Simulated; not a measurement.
# Nd4Ge6Li4, PBE: a self-consistent calculation at fixed positions

Program: an electronic-structure code (development build), plane waves with its own PAW datasets. The cell is strained, with displaced atoms. It was generated, and needn't be a real material.

## Input

Lengths are in Å, energies in eV and positions fractional. Keys for the starting density, mixing and convergence are left out.

```yaml
crystal:
  lattice:
    - [4.351696, -0.037102, 0.012062]
    - [2.254118, -9.023636, 0.143478]
    - [-0.018795, 0.10152, -6.804272]
  atoms:
    - { symbol: Nd, position: [0.446284, 0.101591, 0.754715] }
    - { symbol: Nd, position: [0.565072, 0.900862, 0.24139] }
    - { symbol: Nd, position: [0.65362, 0.678489, 0.753646] }
    - { symbol: Nd, position: [0.331804, 0.317242, 0.247517] }
    - { symbol: Ge, position: [0.045601, 0.874046, 0.933774] }
    - { symbol: Ge, position: [0.914821, 0.125071, 0.423079] }
    - { symbol: Ge, position: [0.928317, 0.115683, 0.065116] }
    - { symbol: Ge, position: [0.051978, 0.877545, 0.566167] }
    - { symbol: Ge, position: [0.268899, 0.445729, 0.743205] }
    - { symbol: Ge, position: [0.723523, 0.555401, 0.251208] }
    - { symbol: Li, position: [0.184837, 0.618927, 0.441596] }
    - { symbol: Li, position: [0.816398, 0.37761, 0.942215] }
    - { symbol: Li, position: [0.82744, 0.37771, 0.555427] }
    - { symbol: Li, position: [0.180614, 0.615684, 0.06026] }
kpoints:
  mp_grid: { grid: [4, 2, 3], shift: [0.5, 0.0, 0.0] }
magnetization:
  spin_polarized: false
scf:
  occupations: { method: fermi_dirac }
  lower_state_search: "off"
hamiltonian:
  pseudopotentials: { kind: paw }
  xc: pbe
basis:
  ecutwfc: 420
```

## Result

- Free energy: -55915.1045 eV per cell, -3993.9360 eV per atom (its zero depends on the PAW datasets)
- Energy extrapolated to zero smearing: -55913.9133 eV per cell
- Valence electrons: 152
- k-points at the start of the run: 12
- Spin: not polarised

Electrons near each atom are the smooth valence density's integral over a sphere (radii in Å: Nd 1.40, Ge 1.40, Li 1.40). The spheres may overlap, only waves up to 11 Å⁻¹ are summed, and the values aren't ionic charges.

| Atom | Electrons |
|---|---|
| Nd 1 | 11.56 |
| Nd 2 | 11.59 |
| Nd 3 | 11.59 |
| Nd 4 | 11.59 |
| Ge 5 | 13.25 |
| Ge 6 | 13.18 |
| Ge 7 | 13.27 |
| Ge 8 | 13.13 |
| Ge 9 | 13.03 |
| Ge 10 | 13.01 |
| Li 11 | 3.12 |
| Li 12 | 3.04 |
| Li 13 | 3.12 |
| Li 14 | 3.09 |

Long-wave Fourier components of the smooth valence density, as its integral over the cell times exp(-iG·r), in electrons:

| h k l | d, Å | Re | Im |
|---|---|---|---|
| 0 1 0 | 9.001 | 14.8 | 0.13 |
| 0 0 1 | 6.802 | 1.17 | -0.80 |
| 0 1 -1 | 5.507 | 12.1 | 1.63 |
| 0 1 1 | 5.350 | -8.59 | -0.20 |
| 0 2 0 | 4.500 | 13.7 | -0.46 |
| 1 1 0 | 4.246 | 12.6 | 4.58 |
| 1 0 0 | 4.213 | 15.4 | 3.94 |
| 0 2 -1 | 3.806 | 6.86 | -0.06 |
| 0 2 1 | 3.702 | -6.30 | -0.70 |
| 1 1 -1 | 3.622 | 14.5 | 0.53 |
| 1 0 1 | 3.585 | 17.8 | 0.23 |
| 1 1 1 | 3.582 | -15.8 | -0.85 |
| 1 0 -1 | 3.578 | -17.8 | 0.59 |
| 1 2 0 | 3.551 | 26.9 | 3.78 |

This state isn't known to be the ground state.
